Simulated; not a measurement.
# N2U2Br2, PBE0: a self-consistent calculation at fixed positions

Program: an electronic-structure code (development build), plane waves with its own PAW datasets. The cell matches entry 1537497 of the Crystallography Open Database, at 1.009 times its volume per atom.

## Input

Lengths are in Å, energies in eV and positions fractional. Keys for the starting density, mixing and convergence are left out.

```yaml
crystal:
  lattice:
    - [3.956103, 0.0, 0.0]
    - [0.0, 3.956103, 0.0]
    - [0.0, 0.0, 7.974396]
  atoms:
    - { symbol: "N", position: [0.0, 0.0, 0.0], spin: 0.0 }
    - { symbol: "N", position: [0.5, 0.5, 0.0], spin: 0.0 }
    - { symbol: U, position: [0.0, 0.5, 0.144], spin: 2.0 }
    - { symbol: U, position: [0.5, 0.0, 0.856], spin: -2.0 }
    - { symbol: Br, position: [0.0, 0.5, 0.65], spin: 0.0 }
    - { symbol: Br, position: [0.5, 0.0, 0.35], spin: 0.0 }
kpoints:
  mp_grid: { grid: [5, 5, 3], shift: [0, 0, 0] }
magnetization:
  spin_polarized: true
scf:
  occupations: { method: fermi_dirac }
hamiltonian:
  pseudopotentials: { kind: paw }
  xc: pbe0
basis:
  ecutwfc: 420
```

## Result

- Free energy: -34521.1267 eV per cell, -5753.5211 eV per atom (its zero depends on the PAW datasets)
- Energy extrapolated to zero smearing: -34521.1267 eV per cell
- Valence electrons: 52
- k-points at the start of the run: 12
- Spin: collinear
- Total spin moment of the cell: about 0.0 μB

Electrons near each atom are the smooth valence density's integral over a sphere (radii in Å: N 1.02, U 1.40, Br 1.40). The spheres may overlap, only waves up to 11 Å⁻¹ are summed, and the values aren't ionic charges. The spin moments are the program's own, from other spheres that don't overlap.

| Atom | Electrons | Spin moment, μB |
|---|---|---|
| N 1 | 5.07 | 0.00 |
| N 2 | 5.07 | 0.00 |
| U 3 | 10.96 | 1.69 |
| U 4 | 10.96 | -1.69 |
| Br 5 | 6.13 | 0.01 |
| Br 6 | 6.13 | -0.01 |

Long-wave Fourier components of the smooth valence density, as the integral over the cell of the density times exp(-iG·r), in electrons:

| h k l | d, Å | Re | Im |
|---|---|---|---|
| 0 0 1 | 7.974 | 17.2 | 0.00 |
| 0 0 2 | 3.987 | 2.20 | 0.00 |
| 0 1 1 | 3.544 | 0.00 | 4.76 |
| 0 1 -1 | 3.544 | 0.00 | -4.76 |
| 1 0 1 | 3.544 | 0.00 | -4.76 |
| 1 0 -1 | 3.544 | 0.00 | 4.76 |
| 0 1 2 | 2.808 | 0.00 | 14.3 |
| 0 1 -2 | 2.808 | 0.00 | -14.3 |
| 1 0 2 | 2.808 | 0.00 | -14.3 |
| 1 0 -2 | 2.808 | 0.00 | 14.3 |
| 1 1 0 | 2.797 | -8.02 | 0.00 |
| 1 -1 0 | 2.797 | -8.02 | 0.00 |
| 0 0 3 | 2.658 | 2.45 | 0.00 |
| 1 1 1 | 2.640 | 3.45 | 0.00 |

This state isn't known to be the ground state. An open f shell has many self-consistent states, and a run often ends in a higher one.
